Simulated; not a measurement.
# Cu2, a composed functional: a self-consistent calculation at fixed positions

Program: an electronic-structure code (development build), plane waves with its own PAW datasets. The system is an isolated atom, molecule or cluster in a periodic box.

## Input

Lengths are in Å, energies in eV and positions fractional. Keys for the starting density, mixing and convergence are left out.

```yaml
crystal:
  lattice:
    - [10.833962, 0.0, 0.0]
    - [0.0, 12.299289, 0.0]
    - [0.0, 0.0, 10.753531]
  atoms:
    - { symbol: Cu, position: [0.533034, 0.164034, 0.734757] }
    - { symbol: Cu, position: [0.295807, 0.262947, 0.647009] }
kpoints:
  mp_grid: { grid: [1, 1, 1], shift: [0.0, 0.0, 0.0] }
magnetization:
  spin_polarized: false
scf:
  occupations: { method: methfessel_paxton, width: 0.0484 }
  lower_state_search: "off"
hamiltonian:
  pseudopotentials: { kind: paw }
  xc:
    exchange: { pbe: { weight: 1.0, kappa: 0.956, mu: 0.2762 } }
    correlation: pbesol
basis:
  ecutwfc: 420
```

## Result

- Free energy: -13307.1973 eV per cell, -6653.5987 eV per atom (its zero depends on the PAW datasets)
- Energy extrapolated to zero smearing: -13307.1973 eV per cell
- Valence electrons: 38
- k-points at the start of the run: 1
- Spin: not polarised

Electrons near each atom are the smooth valence density's integral over a sphere (radii in Å: Cu 1.40). The spheres may overlap, only waves up to 11 Å⁻¹ are summed, and the values aren't ionic charges.

| Atom | Electrons |
|---|---|
| Cu 1 | 17.91 |
| Cu 2 | 17.91 |

Long-wave Fourier components of the smooth valence density, as its integral over the cell times exp(-iG·r), in electrons:

| h k l | d, Å | Re | Im |
|---|---|---|---|
| 0 1 0 | 12.299 | 8.07 | -34.6 |
| 1 0 0 | 10.834 | -23.5 | -14.0 |
| 0 0 1 | 10.754 | -12.9 | 33.2 |
| 1 1 0 | 8.130 | -22.9 | 23.8 |
| 1 -1 0 | 8.130 | 5.50 | -17.3 |
| 0 1 1 | 8.096 | 29.9 | 20.5 |
| 0 1 -1 | 8.096 | -30.0 | 4.30 |
| 1 0 1 | 7.632 | 15.1 | -11.7 |
| 1 0 -1 | 7.632 | -5.34 | 31.8 |
| 1 1 1 | 6.485 | -11.3 | -24.5 |
| 1 1 -1 | 6.485 | 32.4 | 13.5 |
| 1 -1 1 | 6.485 | 6.75 | 5.46 |
| 1 -1 -1 | 6.485 | -25.3 | 1.60 |
| 0 2 0 | 6.150 | -25.8 | -12.7 |

This state isn't known to be the ground state.
